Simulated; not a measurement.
# Mn2N4O8, r2SCAN: a self-consistent calculation at fixed positions

Program: an electronic-structure code (development build), plane waves with its own PAW datasets. The cell is a known structure type with other elements put in, at an estimated volume. It was generated, and needn't be a real material.

## Input

Lengths are in Å, energies in eV and positions fractional. Keys for the starting density, mixing and convergence are left out.

```yaml
crystal:
  lattice:
    - [0.0, 4.169163, 4.169163]
    - [4.169163, 0.0, 4.169163]
    - [4.169163, 4.169163, 0.0]
  atoms:
    - { symbol: Mn, position: [0.0, 0.0, 0.0] }
    - { symbol: Mn, position: [0.25, 0.25, 0.25] }
    - { symbol: "N", position: [0.625, 0.625, 0.625] }
    - { symbol: "N", position: [0.125, 0.625, 0.625] }
    - { symbol: "N", position: [0.625, 0.625, 0.125] }
    - { symbol: "N", position: [0.625, 0.125, 0.625] }
    - { symbol: O, position: [0.375, 0.375, 0.375] }
    - { symbol: O, position: [0.375, 0.875, 0.875] }
    - { symbol: O, position: [0.375, 0.375, 0.875] }
    - { symbol: O, position: [0.875, 0.375, 0.875] }
    - { symbol: O, position: [0.875, 0.375, 0.375] }
    - { symbol: O, position: [0.875, 0.875, 0.875] }
    - { symbol: O, position: [0.375, 0.875, 0.375] }
    - { symbol: O, position: [0.875, 0.875, 0.375] }
kpoints:
  mp_grid: { grid: [4, 4, 4], shift: [0.0, 0.0, 0.0] }
magnetization:
  spin_polarized: false
scf:
  occupations: { method: cold, width: 0.0116 }
  lower_state_search: "off"
hamiltonian:
  pseudopotentials: { kind: paw }
  xc: r2scan
basis:
  ecutwfc: 500
```

## Result

- Free energy: -13856.8430 eV per cell, -989.7745 eV per atom (its zero depends on the PAW datasets)
- Energy extrapolated to zero smearing: -13856.8427 eV per cell
- Valence electrons: 98
- k-points at the start of the run: 8
- Spin: not polarised

Electrons near each atom are the smooth valence density's integral over a sphere (radii in Å: Mn 1.40, N 1.02, O 0.95). The spheres may overlap, only waves up to 11 Å⁻¹ are summed, and the values aren't ionic charges.

| Atom | Electrons |
|---|---|
| Mn 1 | 15.86 |
| Mn 2 | 15.86 |
| N 3 | 4.05 |
| N 4 | 4.05 |
| N 5 | 4.05 |
| N 6 | 4.05 |
| O 7 | 5.45 |
| O 8 | 5.45 |
| O 9 | 5.45 |
| O 10 | 5.45 |
| O 11 | 5.45 |
| O 12 | 5.45 |
| O 13 | 5.45 |
| O 14 | 5.45 |

Long-wave Fourier components of the smooth valence density, as its integral over the cell times exp(-iG·r), in electrons:

| h k l | d, Å | Re | Im |
|---|---|---|---|
| 0 0 1 | 4.814 | 6.75 | -6.75 |
| 0 1 0 | 4.814 | 6.75 | -6.75 |
| 1 0 0 | 4.814 | 6.75 | -6.75 |
| 1 1 1 | 4.814 | 6.75 | 6.75 |
| 1 2 1 | 2.948 | 20.2 | 0.00 |
| 2 1 1 | 2.948 | 20.2 | 0.00 |
| 0 1 -1 | 2.948 | 20.2 | 0.00 |
| 1 0 -1 | 2.948 | 20.2 | 0.00 |
| 1 1 2 | 2.948 | 20.2 | 0.00 |
| 1 -1 0 | 2.948 | 20.2 | 0.00 |
| 0 1 2 | 2.514 | 12.8 | 12.8 |
| 0 2 1 | 2.514 | 12.8 | 12.8 |
| 1 0 2 | 2.514 | 12.8 | 12.8 |
| 1 1 -1 | 2.514 | 12.8 | -12.8 |

This state isn't known to be the ground state.
